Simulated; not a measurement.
# Cl8Na6Mn, r2SCAN: a self-consistent calculation at fixed positions

Program: an electronic-structure code (development build), plane waves with its own PAW datasets. The cell is a slab in vacuum. It was generated, and needn't be a real material.

## Input

Lengths are in Å, energies in eV and positions fractional. Keys for the starting density, mixing and convergence are left out.

```yaml
crystal:
  lattice:
    - [7.778491, 0.0, 0.0]
    - [-3.86761, 6.730212, 0.0]
    - [0.0, 0.0, 18.360319]
  atoms:
    - { symbol: Cl, position: [0.779639, 0.341497, 0.045337] }
    - { symbol: Cl, position: [0.047259, 0.991613, 0.228115] }
    - { symbol: Na, position: [0.373154, 0.097864, 0.132792] }
    - { symbol: Na, position: [0.861497, 0.606903, 0.140196] }
    - { symbol: Na, position: [0.747277, 0.804898, 0.298241] }
    - { symbol: Na, position: [0.206079, 0.28465, 0.332013] }
    - { symbol: Na, position: [0.893189, 0.126741, 0.128747] }
    - { symbol: Na, position: [0.252759, 0.818129, 0.313159] }
    - { symbol: Cl, position: [0.015552, 0.457413, 0.233986] }
    - { symbol: Cl, position: [0.149041, 0.238967, 0.029855] }
    - { symbol: Cl, position: [0.732685, 0.819797, 0.026811] }
    - { symbol: Cl, position: [0.588092, 0.018933, 0.225181] }
    - { symbol: Cl, position: [0.196851, 0.816254, 0.033194] }
    - { symbol: Cl, position: [0.574718, 0.469921, 0.222316] }
    - { symbol: Mn, position: [0.721929, 0.299193, 0.312761] }
kpoints:
  mp_grid: { grid: [3, 3, 1], shift: [0.0, 0.5, 0.0] }
magnetization:
  spin_polarized: false
scf:
  occupations: { method: fermi_dirac }
  lower_state_search: "off"
hamiltonian:
  pseudopotentials: { kind: paw }
  xc: r2scan
basis:
  ecutwfc: 500
```

## Result

- Free energy: -21515.7613 eV per cell, -1434.3841 eV per atom (its zero depends on the PAW datasets)
- Energy extrapolated to zero smearing: -21515.4961 eV per cell
- Valence electrons: 125
- k-points at the start of the run: 5
- Spin: not polarised

Electrons near each atom are the smooth valence density's integral over a sphere (radii in Å: Cl 1.28, Na 1.40, Mn 1.40). The spheres may overlap, only waves up to 11 Å⁻¹ are summed, and the values aren't ionic charges.

| Atom | Electrons |
|---|---|
| Cl 1 | 6.12 |
| Cl 2 | 6.27 |
| Na 3 | 8.23 |
| Na 4 | 8.37 |
| Na 5 | 8.31 |
| Na 6 | 8.13 |
| Na 7 | 8.36 |
| Na 8 | 8.15 |
| Cl 9 | 6.22 |
| Cl 10 | 6.02 |
| Cl 11 | 6.00 |
| Cl 12 | 6.24 |
| Cl 13 | 6.04 |
| Cl 14 | 6.23 |
| Mn 15 | 13.94 |

Long-wave Fourier components of the smooth valence density, as its integral over the cell times exp(-iG·r), in electrons:

| h k l | d, Å | Re | Im |
|---|---|---|---|
| 0 0 1 | 18.360 | 33.0 | -90.6 |
| 0 0 2 | 9.180 | -31.3 | -15.4 |
| 1 0 0 | 6.744 | 12.9 | 16.4 |
| 0 1 0 | 6.730 | 8.62 | -14.8 |
| 1 -1 0 | 6.725 | -6.04 | -12.2 |
| 1 0 1 | 6.331 | 23.6 | -1.73 |
| 1 0 -1 | 6.331 | -4.70 | 11.3 |
| 0 1 1 | 6.319 | -5.25 | -5.26 |
| 0 1 -1 | 6.319 | 19.1 | 4.32 |
| 1 -1 1 | 6.315 | -8.62 | 2.19 |
| 1 -1 -1 | 6.315 | 12.4 | -10.7 |
| 0 0 3 | 6.120 | 23.9 | 7.22 |
| 1 0 2 | 5.435 | 9.52 | -16.7 |
| 1 0 -2 | 5.435 | -2.10 | -1.69 |

This state isn't known to be the ground state.
